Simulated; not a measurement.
# Eu3O, a composed functional +U: a self-consistent calculation at fixed positions

Program: an electronic-structure code (development build), plane waves with its own PAW datasets. The cell is a crystal's, with a point defect. It was generated, and needn't be a real material.

## Input

Lengths are in Å, energies in eV and positions fractional. Keys for the starting density, mixing and convergence are left out.

```yaml
crystal:
  lattice:
    - [5.101004, -0.024592, -0.004884]
    - [-0.024592, 5.13819, -0.005332]
    - [-0.004884, -0.005332, 5.164698]
  atoms:
    - { symbol: Eu, position: [0.510754, 0.000511, 0.011335], spin: 7.0 }
    - { symbol: Eu, position: [0.999574, 0.506752, 0.010726], spin: 7.0 }
    - { symbol: Eu, position: [0.00837, 0.016475, 0.501852], spin: 7.0 }
    - { symbol: O, position: [0.997495, 0.997488, 0.004737], spin: 0.0 }
kpoints:
  mp_grid: { grid: [4, 4, 4], shift: [0.0, 0.0, 0.0] }
magnetization:
  spin_polarized: true
scf:
  occupations: { method: fermi_dirac }
hamiltonian:
  pseudopotentials: { kind: paw }
  xc: { exchange: rpbe, correlation: pbe }
  hubbard:
    projectors: all-electron-ortho-atomic
    sites: [{ species: Eu, l: f, u_eff: 4.62 }]
basis:
  ecutwfc: 420
```

## Result

- Free energy: -26902.2295 eV per cell, -6725.5574 eV per atom (its zero depends on the PAW datasets)
- Energy extrapolated to zero smearing: -26902.1754 eV per cell
- Valence electrons: 57
- k-points at the start of the run: 36
- Spin: collinear
- Total spin moment of the cell: about 22.7 μB

Electrons near each atom are the smooth valence density's integral over a sphere (radii in Å: Eu 1.40, O 0.95). The spheres may overlap, only waves up to 11 Å⁻¹ are summed, and the values aren't ionic charges. The spin moments are the program's own, from other spheres that don't overlap.

| Atom | Electrons | Spin moment, μB |
|---|---|---|
| Eu 1 | 14.89 | 6.81 |
| Eu 2 | 14.88 | 6.83 |
| Eu 3 | 14.88 | 6.86 |
| O 4 | 5.63 | -0.07 |

Long-wave Fourier components of the smooth valence density, as its integral over the cell times exp(-iG·r), in electrons:

| h k l | d, Å | Re | Im |
|---|---|---|---|
| 0 0 1 | 5.165 | 18.9 | -1.88 |
| 0 1 0 | 5.138 | 18.8 | -0.77 |
| 1 0 0 | 5.101 | 18.9 | 0.34 |
| 0 1 -1 | 3.646 | -6.16 | 1.75 |
| 0 1 1 | 3.639 | -6.05 | 1.61 |
| 1 -1 0 | 3.637 | -6.16 | 0.79 |
| 1 0 -1 | 3.633 | -6.19 | 1.44 |
| 1 0 1 | 3.626 | -6.04 | 1.48 |
| 1 1 0 | 3.603 | -6.21 | -0.34 |
| 1 -1 1 | 2.974 | -24.6 | 1.01 |
| 1 -1 -1 | 2.974 | -24.6 | -1.63 |
| 1 1 -1 | 2.959 | -24.4 | 1.40 |
| 1 1 1 | 2.951 | -24.2 | 4.02 |
| 0 0 2 | 2.582 | 29.6 | -2.82 |

This state isn't known to be the ground state.
